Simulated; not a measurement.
# Ir6Pr2B4, r2SCAN: a self-consistent calculation at fixed positions

Program: an electronic-structure code (development build), plane waves with its own PAW datasets. The cell matches entry 1510724 of the Crystallography Open Database, at 0.995 times its volume per atom.

## Input

Lengths are in Å, energies in eV and positions fractional. Keys for the starting density, mixing and convergence are left out.

```yaml
crystal:
  lattice:
    - [2.75049196, 4.76398884, 0.0]
    - [-2.75049196, 4.76398884, 3.09774126]
    - [5.50098392, 0.0, 3.09774126]
  atoms:
    - { symbol: Ir, position: [0.0, 0.0, 0.5], spin: 1.0 }
    - { symbol: Ir, position: [0.5, 0.5, 0.0], spin: 1.0 }
    - { symbol: Ir, position: [0.25, 0.25, 0.25], spin: 1.0 }
    - { symbol: Ir, position: [0.75, 0.75, 0.75], spin: 1.0 }
    - { symbol: Ir, position: [0.0, 0.5, 0.0], spin: 1.0 }
    - { symbol: Ir, position: [0.5, 0.0, 0.5], spin: 1.0 }
    - { symbol: Pr, position: [0.0, 0.0, 0.0], spin: 2.0 }
    - { symbol: Pr, position: [0.5, 0.5, 0.5], spin: 2.0 }
    - { symbol: B, position: [0.0, 0.6667, 0.3333] }
    - { symbol: B, position: [0.5, 0.1667, 0.8333] }
    - { symbol: B, position: [0.49995, 0.83335, 0.16665] }
    - { symbol: B, position: [0.99995, 0.33335, 0.66665] }
kpoints:
  mp_grid: { grid: [5, 4, 4], shift: [0.0, 0.0, 0.0] }
magnetization:
  spin_polarized: true
scf:
  occupations: { method: fermi_dirac, width: 0.0168 }
hamiltonian:
  pseudopotentials: { kind: paw }
  xc: r2scan
basis:
  ecutwfc: 500
```

## Result

- Free energy: -86224.6863 eV per cell, -7185.3905 eV per atom (its zero depends on the PAW datasets)
- Energy extrapolated to zero smearing: -86224.6828 eV per cell
- Valence electrons: 140
- k-points at the start of the run: 42
- Spin: collinear
- Total spin moment of the cell: about 4.0 μB

Electrons near each atom are the smooth valence density's integral over a sphere (radii in Å: Ir 1.40, Pr 1.40, B 1.15). The spheres may overlap, only waves up to 11 Å⁻¹ are summed, and the values aren't ionic charges. The spin moments are the program's own, from other spheres that don't overlap.

| Atom | Electrons | Spin moment, μB |
|---|---|---|
| Ir 1 | 16.36 | -0.05 |
| Ir 2 | 16.36 | -0.05 |
| Ir 3 | 16.37 | -0.05 |
| Ir 4 | 16.37 | -0.05 |
| Ir 5 | 16.36 | -0.05 |
| Ir 6 | 16.36 | -0.05 |
| Pr 7 | 10.56 | 2.06 |
| Pr 8 | 10.56 | 2.06 |
| B 9 | 3.17 | -0.01 |
| B 10 | 3.17 | -0.01 |
| B 11 | 3.17 | -0.01 |
| B 12 | 3.17 | -0.01 |

Long-wave Fourier components of the smooth valence density, as the integral over the cell of the density times exp(-iG·r), in electrons:

| h k l | d, Å | Re | Im |
|---|---|---|---|
| 0 1 -1 | 4.764 | -13.5 | 0.00 |
| 1 0 1 | 4.764 | -13.5 | 0.00 |
| 1 1 0 | 4.764 | -13.5 | 0.00 |
| 0 1 1 | 3.098 | -44.1 | 0.00 |
| 1 -1 2 | 2.751 | -4.21 | 0.00 |
| 1 2 -1 | 2.751 | -4.21 | 0.00 |
| 2 1 1 | 2.751 | -4.17 | 0.00 |
| 0 0 2 | 2.597 | 23.8 | 0.00 |
| 1 1 2 | 2.597 | 23.7 | 0.00 |
| 0 2 0 | 2.597 | 23.8 | 0.00 |
| 1 -1 0 | 2.597 | 23.7 | 0.00 |
| 1 0 -1 | 2.597 | 23.7 | 0.00 |
| 1 2 1 | 2.597 | 23.7 | 0.00 |
| 0 2 -2 | 2.382 | 50.9 | 0.00 |

This state isn't known to be the ground state. An open f shell has many self-consistent states, and a run often ends in a higher one.
